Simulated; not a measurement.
# Ni2O2, r2SCAN: a self-consistent calculation at fixed positions

Program: an electronic-structure code (development build), plane waves with its own PAW datasets. The cell is a known structure type with other elements put in, at an estimated volume. It was generated, and needn't be a real material.

## Input

Lengths are in Å, energies in eV and positions fractional. Keys for the starting density, mixing and convergence are left out.

```yaml
crystal:
  lattice:
    - [4.25438869, 2.12719434, 2.12719434]
    - [2.12719434, 4.25438869, 2.12719434]
    - [2.12719434, 2.12719434, 4.25438869]
  atoms:
    - { symbol: Ni, position: [0.0, 0.0, 0.0], spin: 2.0 }
    - { symbol: Ni, position: [0.5, 0.5, 0.5], spin: -2.0 }
    - { symbol: O, position: [0.25, 0.25, 0.25] }
    - { symbol: O, position: [0.75, 0.75, 0.75] }
kpoints:
  mp_grid: { grid: [7, 7, 7], shift: [0.0, 0.0, 0.0] }
magnetization:
  spin_polarized: true
scf:
  occupations: { method: fermi_dirac, width: 0.05 }
hamiltonian:
  pseudopotentials: { kind: paw }
  xc: r2scan
basis:
  ecutwfc: 500
```

## Result

- Free energy: -12827.1169 eV per cell, -3206.7792 eV per atom (its zero depends on the PAW datasets)
- Energy extrapolated to zero smearing: -12827.1169 eV per cell
- Valence electrons: 48
- k-points at the start of the run: 44
- Spin: collinear
- Total spin moment of the cell: about 0.0 μB

Electrons near each atom are the smooth valence density's integral over a sphere (radii in Å: Ni 1.38, O 0.95). The spheres may overlap, only waves up to 11 Å⁻¹ are summed, and the values aren't ionic charges. The spin moments are the program's own, from other spheres that don't overlap.

| Atom | Electrons | Spin moment, μB |
|---|---|---|
| Ni 1 | 17.39 | 1.60 |
| Ni 2 | 17.39 | -1.60 |
| O 3 | 5.70 | 0.00 |
| O 4 | 5.70 | 0.00 |

Long-wave Fourier components of the smooth valence density, as its integral over the cell times exp(-iG·r), in electrons:

| h k l | d, Å | Re | Im |
|---|---|---|---|
| 0 1 1 | 2.456 | 16.6 | 0.00 |
| 1 0 1 | 2.456 | 16.6 | 0.00 |
| 1 1 0 | 2.456 | 16.6 | 0.00 |
| 2 2 2 | 2.456 | 16.6 | 0.00 |
| 1 1 2 | 2.127 | 28.6 | 0.00 |
| 1 2 1 | 2.127 | 28.6 | 0.00 |
| 2 1 1 | 2.127 | 28.6 | 0.00 |
| 0 1 -1 | 1.504 | 19.4 | 0.00 |
| 1 0 -1 | 1.504 | 19.4 | 0.00 |
| 1 -1 0 | 1.504 | 19.4 | 0.00 |
| 3 3 2 | 1.504 | 19.4 | 0.00 |
| 2 3 3 | 1.504 | 19.4 | 0.00 |
| 3 2 3 | 1.504 | 19.4 | 0.00 |
| 0 0 2 | 1.283 | 10.3 | 0.00 |

This state isn't known to be the ground state.
